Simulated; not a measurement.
# PbB6, a composed functional: a self-consistent calculation at fixed positions

Program: an electronic-structure code (development build), plane waves with its own PAW datasets. The cell is a known structure type with other elements put in, then strained and with its atoms displaced. It was generated, and needn't be a real material.

## Input

Lengths are in Å, energies in eV and positions fractional. Keys for the starting density, mixing and convergence are left out.

```yaml
crystal:
  lattice:
    - [4.221532, 0.006304, -0.010418]
    - [0.006304, 4.248731, 0.018078]
    - [-0.010418, 0.018078, 4.153414]
  atoms:
    - { symbol: Pb, position: [0.998687, 0.00325, 0.009717] }
    - { symbol: B, position: [0.486899, 0.48537, 0.189732] }
    - { symbol: B, position: [0.50251, 0.503846, 0.804481] }
    - { symbol: B, position: [0.214923, 0.512458, 0.502329] }
    - { symbol: B, position: [0.793938, 0.507223, 0.470543] }
    - { symbol: B, position: [0.492132, 0.222788, 0.503786] }
    - { symbol: B, position: [0.51756, 0.804388, 0.522637] }
kpoints:
  mp_grid: { grid: [3, 3, 3], shift: [0, 0, 0] }
magnetization:
  spin_polarized: false
scf:
  occupations: { method: methfessel_paxton, width: 0.2232 }
hamiltonian:
  pseudopotentials: { kind: paw }
  xc:
    exchange: pbe
    correlation: pbe
    exx: { coeff: 0.416, omega: 0.222 }
basis:
  ecutwfc: 420
```

## Result

The hybrid ran on the mesh above. Its free energy and density were then corrected to a 4×4×4 mesh, by adding the change that a PBE run showed between the two meshes.

- Free energy: -12847.7310 eV per cell, -1835.3901 eV per atom (its zero depends on the PAW datasets)
- Valence electrons: 32
- k-points at the start of the run: 14
- Spin: not polarised

Electrons near each atom are the smooth valence density's integral over a sphere (radii in Å: Pb 1.40, B 1.15). The spheres may overlap, only waves up to 11 Å⁻¹ are summed, and the values aren't ionic charges.

| Atom | Electrons |
|---|---|
| Pb 1 | 11.76 |
| B 2 | 3.57 |
| B 3 | 3.61 |
| B 4 | 3.52 |
| B 5 | 3.42 |
| B 6 | 3.56 |
| B 7 | 3.36 |

Long-wave Fourier components of the smooth valence density, as its integral over the cell times exp(-iG·r), in electrons:

| h k l | d, Å | Re | Im |
|---|---|---|---|
| 0 1 0 | 4.249 | 2.52 | -0.18 |
| 1 0 0 | 4.221 | 2.51 | 0.03 |
| 0 0 1 | 4.153 | 2.94 | -0.56 |
| 1 1 0 | 2.999 | 8.68 | 0.31 |
| 1 -1 0 | 2.990 | 9.00 | 0.15 |
| 0 1 1 | 2.983 | 8.17 | -0.42 |
| 1 0 -1 | 2.968 | 8.30 | 0.77 |
| 0 1 -1 | 2.957 | 8.64 | -0.12 |
| 1 0 1 | 2.953 | 8.48 | -0.79 |
| 1 -1 -1 | 2.438 | 7.76 | 0.55 |
| 1 1 1 | 2.434 | 7.78 | -0.53 |
| 1 1 -1 | 2.429 | 7.52 | 0.14 |
| 1 -1 1 | 2.416 | 7.01 | -0.12 |
| 0 2 0 | 2.124 | 6.26 | -0.05 |

This state isn't known to be the ground state.
